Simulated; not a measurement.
# Cu2CaS2, a composed functional: a self-consistent calculation at fixed positions

Program: an electronic-structure code (development build), plane waves with its own PAW datasets. The cell is strained, with displaced atoms. It was generated, and needn't be a real material.

## Input

Lengths are in Å, energies in eV and positions fractional. Keys for the starting density, mixing and convergence are left out.

```yaml
crystal:
  lattice:
    - [2.056707, 3.494147, 0.049389]
    - [-1.904438, 3.406235, 0.049455]
    - [-0.000111, 0.09448, 6.631903]
  atoms:
    - { symbol: Cu, position: [0.33991, 0.306176, 0.379227] }
    - { symbol: Cu, position: [0.653109, 0.664855, 0.618754] }
    - { symbol: Ca, position: [0.004279, 0.037588, 0.995751] }
    - { symbol: S, position: [0.331537, 0.322868, 0.738109] }
    - { symbol: S, position: [0.663821, 0.658543, 0.269141] }
kpoints:
  mp_grid: { grid: [3, 3, 2], shift: [0, 0, 0] }
magnetization:
  spin_polarized: false
scf:
  occupations: { method: gaussian, width: 0.0242 }
hamiltonian:
  pseudopotentials: { kind: paw }
  xc: { exchange: pbesol, correlation: pbesol, exx: { coeff: 0.235 } }
basis:
  ecutwfc: 420
```

## Result

The hybrid ran on the mesh above. Its free energy and density were then corrected to a 5×5×3 mesh, by adding the change that a PBEsol run showed between the two meshes.

- Free energy: -16782.1670 eV per cell, -3356.4334 eV per atom (its zero depends on the PAW datasets)
- Valence electrons: 60
- k-points at the start of the run: 10
- Spin: not polarised

Electrons near each atom are the smooth valence density's integral over a sphere (radii in Å: Cu 1.40, Ca 1.40, S 1.32). The spheres may overlap, only waves up to 11 Å⁻¹ are summed, and the values aren't ionic charges.

| Atom | Electrons |
|---|---|
| Cu 1 | 18.64 |
| Cu 2 | 18.64 |
| Ca 3 | 8.42 |
| S 4 | 5.48 |
| S 5 | 5.48 |

Long-wave Fourier components of the smooth valence density, as its integral over the cell times exp(-iG·r), in electrons:

| h k l | d, Å | Re | Im |
|---|---|---|---|
| 0 0 1 | 6.630 | -18.6 | 0.08 |
| 1 0 0 | 3.500 | -14.3 | -0.60 |
| 1 1 0 | 3.447 | -13.1 | -3.66 |
| 0 1 0 | 3.369 | -10.3 | -2.83 |
| 0 0 2 | 3.315 | 1.92 | 0.64 |
| 1 0 1 | 3.113 | 5.94 | -0.18 |
| 1 1 1 | 3.095 | 29.3 | 1.80 |
| 1 0 -1 | 3.078 | 29.9 | -0.04 |
| 1 1 -1 | 3.023 | 4.00 | -1.80 |
| 0 1 1 | 3.021 | 1.44 | -1.87 |
| 0 1 -1 | 2.986 | 28.1 | 0.48 |
| 1 1 2 | 2.424 | -16.5 | -3.82 |
| 1 0 2 | 2.423 | 26.5 | 0.82 |
| 1 0 -2 | 2.391 | -16.0 | -0.44 |

This state isn't known to be the ground state.
